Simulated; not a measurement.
# Ge4Ni4Sc4, a composed functional: a self-consistent calculation at fixed positions

Program: an electronic-structure code (development build), plane waves with its own PAW datasets. The cell is disordered. It was generated, and needn't be a real material.

## Input

Lengths are in Å, energies in eV and positions fractional. Keys for the starting density, mixing and convergence are left out.

```yaml
crystal:
  lattice:
    - [5.125751, -0.527687, -0.598335]
    - [0.585758, 5.536729, -1.192714]
    - [-0.621844, -0.823309, 6.870448]
  atoms:
    - { symbol: Ge, position: [0.70126, 0.787325, 0.346646] }
    - { symbol: Ge, position: [0.758817, 0.29998, 0.469847] }
    - { symbol: Ge, position: [0.648784, 0.951452, 0.081237] }
    - { symbol: Ge, position: [0.374751, 0.060215, 0.345355] }
    - { symbol: Ni, position: [0.099356, 0.973005, 0.541382] }
    - { symbol: Ni, position: [0.688094, 0.374508, 0.147438] }
    - { symbol: Ni, position: [0.690151, 0.366332, 0.808053] }
    - { symbol: Ni, position: [0.189997, 0.383017, 0.762295] }
    - { symbol: Sc, position: [0.115678, 0.165438, 0.029382] }
    - { symbol: Sc, position: [0.282536, 0.527494, 0.451318] }
    - { symbol: Sc, position: [0.06343, 0.690985, 0.101319] }
    - { symbol: Sc, position: [0.79788, 0.759181, 0.717451] }
kpoints:
  mp_grid: { grid: [4, 4, 3], shift: [0.5, 0.5, 0.5] }
magnetization:
  spin_polarized: false
scf:
  occupations: { method: fermi_dirac, width: 0.041 }
  lower_state_search: "off"
hamiltonian:
  pseudopotentials: { kind: paw }
  xc: { exchange: { rpbe: 0.17, slater: 0.83 }, correlation: lyp }
basis:
  ecutwfc: 420
```

## Result

- Free energy: -48165.6965 eV per cell, -4013.8080 eV per atom (its zero depends on the PAW datasets)
- Energy extrapolated to zero smearing: -48165.6744 eV per cell
- Valence electrons: 172
- k-points at the start of the run: 24
- Spin: not polarised

Electrons near each atom are the smooth valence density's integral over a sphere (radii in Å: Ge 1.40, Ni 1.38, Sc 1.40). The spheres may overlap, only waves up to 11 Å⁻¹ are summed, and the values aren't ionic charges.

| Atom | Electrons |
|---|---|
| Ge 1 | 13.64 |
| Ge 2 | 13.41 |
| Ge 3 | 13.39 |
| Ge 4 | 13.69 |
| Ni 5 | 17.89 |
| Ni 6 | 17.93 |
| Ni 7 | 17.64 |
| Ni 8 | 17.65 |
| Sc 9 | 9.83 |
| Sc 10 | 9.77 |
| Sc 11 | 9.95 |
| Sc 12 | 9.86 |

Long-wave Fourier components of the smooth valence density, as its integral over the cell times exp(-iG·r), in electrons:

| h k l | d, Å | Re | Im |
|---|---|---|---|
| 0 0 1 | 6.432 | -8.58 | -7.11 |
| 0 1 0 | 5.368 | -3.47 | -21.4 |
| 1 0 0 | 5.089 | 3.95 | 20.7 |
| 0 1 -1 | 5.025 | -24.4 | 12.6 |
| 1 0 -1 | 4.427 | -15.1 | -3.50 |
| 1 1 -1 | 3.798 | -5.27 | 1.31 |
| 1 -1 0 | 3.767 | 3.75 | -18.3 |
| 1 0 1 | 3.662 | 6.12 | 31.6 |
| 1 1 0 | 3.623 | 2.97 | -3.81 |
| 0 1 1 | 3.577 | 0.80 | -26.8 |
| 1 -1 1 | 3.388 | -17.3 | 17.5 |
| 0 1 -2 | 3.282 | 20.6 | 10.5 |
| 0 0 2 | 3.216 | -1.07 | -2.62 |
| 1 -1 -1 | 3.129 | -2.46 | -9.43 |

This state isn't known to be the ground state.
